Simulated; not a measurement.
# Cu2Ca2Ge3, r2SCAN: a self-consistent calculation at fixed positions

Program: an electronic-structure code (development build), plane waves with its own PAW datasets. The cell is a crystal's, with a point defect. It was generated, and needn't be a real material.

## Input

Lengths are in Å, energies in eV and positions fractional. Keys for the starting density, mixing and convergence are left out.

```yaml
crystal:
  lattice:
    - [4.061077, 0.006339, -0.011921]
    - [2.022918, -4.929974, 0.128921]
    - [0.019991, 0.188152, -7.003752]
  atoms:
    - { symbol: Cu, position: [0.786464, 0.420282, 0.759194] }
    - { symbol: Cu, position: [0.209324, 0.55751, 0.259316] }
    - { symbol: Ca, position: [0.051569, 0.863662, 0.736348] }
    - { symbol: Ca, position: [0.927019, 0.106204, 0.26965] }
    - { symbol: Ge, position: [0.364935, 0.272737, 0.94608] }
    - { symbol: Ge, position: [0.639979, 0.687976, 0.448825] }
    - { symbol: Ge, position: [0.369422, 0.284663, 0.531223] }
kpoints:
  mp_grid: { grid: [5, 4, 3], shift: [0.0, 0.0, 0.5] }
magnetization:
  spin_polarized: false
scf:
  occupations: { method: fermi_dirac, width: 0.0214 }
  lower_state_search: "off"
hamiltonian:
  pseudopotentials: { kind: paw }
  xc: r2scan
basis:
  ecutwfc: 500
```

## Result

- Free energy: -29815.8109 eV per cell, -4259.4016 eV per atom (its zero depends on the PAW datasets)
- Energy extrapolated to zero smearing: -29815.8070 eV per cell
- Valence electrons: 100
- k-points at the start of the run: 31
- Spin: not polarised

Electrons near each atom are the smooth valence density's integral over a sphere (radii in Å: Cu 1.40, Ca 1.40, Ge 1.40). The spheres may overlap, only waves up to 11 Å⁻¹ are summed, and the values aren't ionic charges.

| Atom | Electrons |
|---|---|
| Cu 1 | 18.66 |
| Cu 2 | 18.69 |
| Ca 3 | 8.50 |
| Ca 4 | 8.55 |
| Ge 5 | 12.94 |
| Ge 6 | 13.04 |
| Ge 7 | 13.03 |

Long-wave Fourier components of the smooth valence density, as its integral over the cell times exp(-iG·r), in electrons:

| h k l | d, Å | Re | Im |
|---|---|---|---|
| 0 0 1 | 6.996 | -14.5 | 2.76 |
| 0 1 0 | 4.928 | -28.7 | -13.5 |
| 0 1 -1 | 4.136 | -9.35 | -10.9 |
| 0 1 1 | 3.930 | 16.9 | -9.71 |
| 1 0 0 | 3.759 | -1.82 | -6.72 |
| 1 1 0 | 3.751 | -0.30 | 10.0 |
| 0 0 2 | 3.498 | -16.8 | 13.0 |
| 1 0 1 | 3.347 | -13.0 | -7.44 |
| 1 1 -1 | 3.327 | -15.5 | 5.78 |
| 1 1 1 | 3.285 | 21.2 | 5.75 |
| 1 0 -1 | 3.276 | 23.7 | -4.20 |
| 0 1 -2 | 2.928 | 13.5 | -3.11 |
| 0 1 2 | 2.782 | 11.2 | -12.2 |
| 1 0 2 | 2.594 | -33.1 | -9.95 |

This state isn't known to be the ground state.
